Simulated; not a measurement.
# F6CoSn, PBE: a self-consistent calculation at fixed positions

Program: an electronic-structure code (development build), plane waves with its own PAW datasets. The cell is strained, with displaced atoms. It was generated, and needn't be a real material.

## Input

Lengths are in Å, energies in eV and positions fractional. Keys for the starting density, mixing and convergence are left out.

```yaml
crystal:
  lattice:
    - [5.180688, -0.04167, 0.011953]
    - [-2.626431, 4.401911, -0.005731]
    - [0.034711, -2.920461, 4.596632]
  atoms:
    - { symbol: F, position: [0.42241, 0.26208, 0.255056] }
    - { symbol: F, position: [0.008323, 0.42324, 0.231143] }
    - { symbol: F, position: [0.819216, 0.80961, 0.247129] }
    - { symbol: F, position: [0.589587, 0.782789, 0.746409] }
    - { symbol: F, position: [0.984736, 0.579826, 0.743706] }
    - { symbol: F, position: [0.196893, 0.183854, 0.741369] }
    - { symbol: Co, position: [0.495386, 0.002572, 0.500388] }
    - { symbol: Sn, position: [0.988649, 0.026549, 0.029031] }
kpoints:
  mp_grid: { grid: [4, 5, 4], shift: [0.0, 0.5, 0.0] }
magnetization:
  spin_polarized: false
scf:
  occupations: { method: fermi_dirac }
  lower_state_search: "off"
hamiltonian:
  pseudopotentials: { kind: paw }
  xc: pbe
basis:
  ecutwfc: 420
```

## Result

- Free energy: -15996.4136 eV per cell, -1999.5517 eV per atom (its zero depends on the PAW datasets)
- Energy extrapolated to zero smearing: -15996.2441 eV per cell
- Valence electrons: 73
- k-points at the start of the run: 42
- Spin: not polarised

Electrons near each atom are the smooth valence density's integral over a sphere (radii in Å: F 0.96, Co 1.39, Sn 1.40). The spheres may overlap, only waves up to 11 Å⁻¹ are summed, and the values aren't ionic charges.

| Atom | Electrons |
|---|---|
| F 1 | 6.69 |
| F 2 | 6.83 |
| F 3 | 6.72 |
| F 4 | 6.71 |
| F 5 | 6.66 |
| F 6 | 6.65 |
| Co 7 | 15.53 |
| Sn 8 | 13.36 |

Long-wave Fourier components of the smooth valence density, as the integral over the cell of the density times exp(-iG·r), in electrons:

| h k l | d, Å | Re | Im |
|---|---|---|---|
| 0 0 1 | 4.597 | -4.24 | -1.73 |
| 1 -1 0 | 4.266 | 3.14 | 1.02 |
| 1 0 0 | 4.221 | 2.22 | 0.72 |
| 0 1 -1 | 4.175 | 2.03 | -1.62 |
| 1 -1 1 | 3.770 | 17.9 | 0.67 |
| 1 0 -1 | 3.719 | 18.9 | 3.41 |
| 0 1 0 | 3.698 | 17.4 | -1.69 |
| 1 -1 -1 | 2.730 | 21.5 | 4.92 |
| 1 0 1 | 2.725 | 23.4 | -0.51 |
| 0 1 -2 | 2.709 | 23.5 | 0.11 |
| 2 -1 0 | 2.590 | 5.56 | 1.62 |
| 1 -2 1 | 2.562 | 4.19 | 2.54 |
| 1 1 -1 | 2.526 | 7.28 | 2.35 |
| 1 -1 2 | 2.354 | -9.37 | -0.13 |

This state isn't known to be the ground state. Spin polarisation was switched off, and a magnetic state may lie much lower.
